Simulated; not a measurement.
# Tl2Se4Al2, PBE with spin-orbit coupling: a self-consistent calculation at fixed positions

Program: an electronic-structure code (development build), plane waves with its own PAW datasets. The cell is a known structure type with other elements put in, at an estimated volume, with no exact symmetry. It was generated, and needn't be a real material.

## Input

Lengths are in Å, energies in eV and positions fractional. Keys for the starting density, mixing and convergence are left out.

```yaml
crystal:
  lattice:
    - [-0.11653989, 0.07180833, 6.20345412]
    - [3.72442678, -3.97289802, 2.98066298]
    - [3.83904719, 3.97097855, -3.13047903]
  atoms:
    - { symbol: Tl, position: [0.239288, 0.00612, 0.987336] }
    - { symbol: Tl, position: [0.753705, 0.995003, 0.990018] }
    - { symbol: Se, position: [0.668147, 0.492743, 0.837821] }
    - { symbol: Se, position: [0.164581, 0.164723, 0.509481] }
    - { symbol: Se, position: [0.335721, 0.496873, 0.150722] }
    - { symbol: Se, position: [0.832717, 0.840294, 0.501644] }
    - { symbol: Al, position: [0.747791, 0.497372, 0.500527] }
    - { symbol: Al, position: [0.260181, 0.497854, 0.515434] }
kpoints:
  mp_grid: { grid: [4, 4, 4], shift: [0.5, 0.5, 0.0] }
magnetization:
  noncollinear: true
  spin_orbit: true
scf:
  occupations: { method: fermi_dirac }
hamiltonian:
  pseudopotentials: { kind: paw_fr }
  xc: pbe
basis:
  ecutwfc: 420
```

## Result

- Free energy: -45916.9214 eV per cell, -5739.6152 eV per atom (its zero depends on the PAW datasets)
- Energy extrapolated to zero smearing: -45916.9193 eV per cell
- Valence electrons: 96
- k-points at the start of the run: 32
- Spin: spinor wavefunctions, with every site's spin moment under 0.01 μB

Electrons near each atom are the smooth valence density's integral over a sphere (radii in Å: Tl 1.40, Se 1.40, Al 1.40). The spheres may overlap, only waves up to 11 Å⁻¹ are summed, and the values aren't ionic charges.

| Atom | Electrons |
|---|---|
| Tl 1 | 11.25 |
| Tl 2 | 11.25 |
| Se 3 | 15.13 |
| Se 4 | 15.11 |
| Se 5 | 15.05 |
| Se 6 | 15.07 |
| Al 7 | 2.24 |
| Al 8 | 2.23 |

Long-wave Fourier components of the smooth valence density, as its integral over the cell times exp(-iG·r), in electrons:

| h k l | d, Å | Re | Im |
|---|---|---|---|
| 0 0 1 | 5.500 | 4.82 | 3.18 |
| 0 1 0 | 5.498 | 4.00 | -1.27 |
| 1 0 0 | 4.959 | 0.82 | 0.30 |
| 1 0 -1 | 4.886 | -1.60 | -1.26 |
| 1 1 -1 | 4.849 | 0.63 | 0.54 |
| 1 1 0 | 4.705 | 1.45 | 0.39 |
| 0 1 -1 | 4.007 | -8.33 | -1.38 |
| 0 1 1 | 3.780 | -6.91 | 0.79 |
| 1 -1 0 | 3.126 | 34.7 | 0.05 |
| 2 1 -1 | 3.099 | 29.3 | 0.61 |
| 1 0 1 | 3.078 | -32.1 | -0.19 |
| 1 1 -2 | 3.071 | -31.6 | 0.53 |
| 1 -1 -1 | 3.052 | -31.0 | -0.56 |
| 1 0 -2 | 3.026 | 34.1 | -0.94 |

This state isn't known to be the ground state.
